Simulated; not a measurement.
# Pt2H8K4, PBE: a self-consistent calculation at fixed positions

Program: an electronic-structure code (development build), plane waves with its own PAW datasets. The cell is strained, with displaced atoms. It was generated, and needn't be a real material.

## Input

Lengths are in Å, energies in eV and positions fractional. Keys for the starting density, mixing and convergence are left out.

```yaml
crystal:
  lattice:
    - [5.725231, 0.297611, 0.031624]
    - [0.297611, 5.644431, -0.054779]
    - [0.045804, -0.079343, 8.298846]
  atoms:
    - { symbol: Pt, position: [0.996882, 0.977812, 0.96268] }
    - { symbol: Pt, position: [0.520729, 0.44309, 0.516056] }
    - { symbol: H, position: [0.205141, 0.198319, 0.99038] }
    - { symbol: H, position: [0.283913, 0.672249, 0.506274] }
    - { symbol: H, position: [0.765379, 0.76537, 0.995901] }
    - { symbol: H, position: [0.679028, 0.292865, 0.479782] }
    - { symbol: H, position: [0.986397, 0.98891, 0.18006] }
    - { symbol: H, position: [0.499488, 0.542193, 0.694814] }
    - { symbol: H, position: [0.470333, 0.514747, 0.293844] }
    - { symbol: H, position: [0.974426, 0.997035, 0.782606] }
    - { symbol: K, position: [0.997436, 0.544419, 0.258707] }
    - { symbol: K, position: [0.025988, 0.516987, 0.749323] }
    - { symbol: K, position: [0.496508, 0.991716, 0.235385] }
    - { symbol: K, position: [0.491849, 0.975771, 0.765274] }
kpoints:
  mp_grid: { grid: [3, 3, 2], shift: [0.5, 0.0, 0.0] }
magnetization:
  spin_polarized: false
scf:
  occupations: { method: cold, width: 0.0342 }
  lower_state_search: "off"
hamiltonian:
  pseudopotentials: { kind: paw }
  xc: pbe
basis:
  ecutwfc: 420
```

## Result

- Free energy: -31324.9445 eV per cell, -2237.4960 eV per atom (its zero depends on the PAW datasets)
- Energy extrapolated to zero smearing: -31324.9445 eV per cell
- Valence electrons: 80
- k-points at the start of the run: 10
- Spin: not polarised

Electrons near each atom are the smooth valence density's integral over a sphere (radii in Å: Pt 1.40, H 0.66, K 1.40). The spheres may overlap, only waves up to 11 Å⁻¹ are summed, and the values aren't ionic charges.

| Atom | Electrons |
|---|---|
| Pt 1 | 17.17 |
| Pt 2 | 17.61 |
| H 3 | 0.63 |
| H 4 | 0.65 |
| H 5 | 0.61 |
| H 6 | 1.32 |
| H 7 | 0.65 |
| H 8 | 0.74 |
| H 9 | 0.61 |
| H 10 | 0.81 |
| K 11 | 7.82 |
| K 12 | 7.86 |
| K 13 | 7.82 |
| K 14 | 7.86 |

Long-wave Fourier components of the smooth valence density, as its integral over the cell times exp(-iG·r), in electrons:

| h k l | d, Å | Re | Im |
|---|---|---|---|
| 0 0 1 | 8.297 | 0.68 | 5.75 |
| 1 0 0 | 5.701 | -0.16 | 0.76 |
| 0 1 0 | 5.620 | 0.81 | 1.35 |
| 1 0 1 | 4.727 | 30.1 | 0.57 |
| 0 1 -1 | 4.698 | 31.1 | 5.31 |
| 1 0 -1 | 4.672 | 27.8 | -3.40 |
| 0 1 1 | 4.610 | 31.5 | 8.91 |
| 1 1 0 | 4.230 | 5.78 | 7.16 |
| 0 0 2 | 4.149 | 1.06 | 3.97 |
| 1 -1 0 | 3.808 | 4.07 | -7.93 |
| 1 1 -1 | 3.777 | -4.27 | -5.92 |
| 1 1 1 | 3.760 | -3.81 | 2.48 |
| 1 -1 1 | 3.490 | 1.70 | 8.13 |
| 1 -1 -1 | 3.433 | 4.77 | 0.57 |

This state isn't known to be the ground state.
